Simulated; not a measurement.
# Pt6F8, r2SCAN: a self-consistent calculation at fixed positions

Program: an electronic-structure code (development build), plane waves with its own PAW datasets. The cell is a known structure type with other elements put in, then strained and with its atoms displaced. It was generated, and needn't be a real material.

## Input

Lengths are in Å, energies in eV and positions fractional. Keys for the starting density, mixing and convergence are left out.

```yaml
crystal:
  lattice:
    - [5.813573, -0.022803, -0.057168]
    - [-0.022803, 5.921172, -0.000324]
    - [-0.057168, -0.000324, 5.878194]
  atoms:
    - { symbol: Pt, position: [0.189725, 0.967457, 0.46855] }
    - { symbol: Pt, position: [0.477955, 0.758622, 0.979683] }
    - { symbol: Pt, position: [0.787258, 0.970312, 0.493874] }
    - { symbol: Pt, position: [0.492024, 0.210873, 0.002839] }
    - { symbol: Pt, position: [0.994782, 0.50197, 0.768606] }
    - { symbol: Pt, position: [0.981258, 0.505797, 0.232818] }
    - { symbol: F, position: [0.2325, 0.282549, 0.267289] }
    - { symbol: F, position: [0.221091, 0.717435, 0.746868] }
    - { symbol: F, position: [0.753885, 0.746728, 0.273224] }
    - { symbol: F, position: [0.74761, 0.2343, 0.755904] }
    - { symbol: F, position: [0.75955, 0.736878, 0.726947] }
    - { symbol: F, position: [0.799869, 0.221667, 0.264515] }
    - { symbol: F, position: [0.268114, 0.240059, 0.735346] }
    - { symbol: F, position: [0.254522, 0.724025, 0.256345] }
kpoints:
  mp_grid: { grid: [3, 3, 3], shift: [0.5, 0.0, 0.0] }
magnetization:
  spin_polarized: false
scf:
  occupations: { method: fermi_dirac, width: 0.1101 }
  lower_state_search: "off"
hamiltonian:
  pseudopotentials: { kind: paw }
  xc: r2scan
basis:
  ecutwfc: 500
```

## Result

- Free energy: -81678.0159 eV per cell, -5834.1440 eV per atom (its zero depends on the PAW datasets)
- Energy extrapolated to zero smearing: -81677.8368 eV per cell
- Valence electrons: 164
- k-points at the start of the run: 14
- Spin: not polarised

Electrons near each atom are the smooth valence density's integral over a sphere (radii in Å: Pt 1.40, F 0.96). The spheres may overlap, only waves up to 11 Å⁻¹ are summed, and the values aren't ionic charges.

| Atom | Electrons |
|---|---|
| Pt 1 | 17.13 |
| Pt 2 | 16.89 |
| Pt 3 | 17.48 |
| Pt 4 | 16.83 |
| Pt 5 | 17.26 |
| Pt 6 | 17.23 |
| F 7 | 6.74 |
| F 8 | 6.86 |
| F 9 | 6.86 |
| F 10 | 6.72 |
| F 11 | 6.81 |
| F 12 | 6.78 |
| F 13 | 6.70 |
| F 14 | 6.81 |

Long-wave Fourier components of the smooth valence density, as its integral over the cell times exp(-iG·r), in electrons:

| h k l | d, Å | Re | Im |
|---|---|---|---|
| 0 1 0 | 5.921 | 1.89 | 7.16 |
| 0 0 1 | 5.877 | -0.18 | -1.91 |
| 1 0 0 | 5.813 | 12.7 | -0.18 |
| 1 0 -1 | 4.174 | -31.4 | 0.83 |
| 0 1 -1 | 4.172 | -24.5 | -2.87 |
| 0 1 1 | 4.171 | -26.0 | -7.98 |
| 1 -1 0 | 4.164 | -23.9 | 0.58 |
| 1 1 0 | 4.132 | -22.3 | 3.94 |
| 1 0 1 | 4.093 | -33.1 | -7.82 |
| 1 -1 -1 | 3.420 | -18.1 | 1.81 |
| 1 1 -1 | 3.403 | -7.31 | -1.25 |
| 1 -1 1 | 3.376 | -14.8 | -1.44 |
| 1 1 1 | 3.358 | -13.0 | -4.29 |
| 0 2 0 | 2.961 | -19.3 | -3.05 |

This state isn't known to be the ground state.
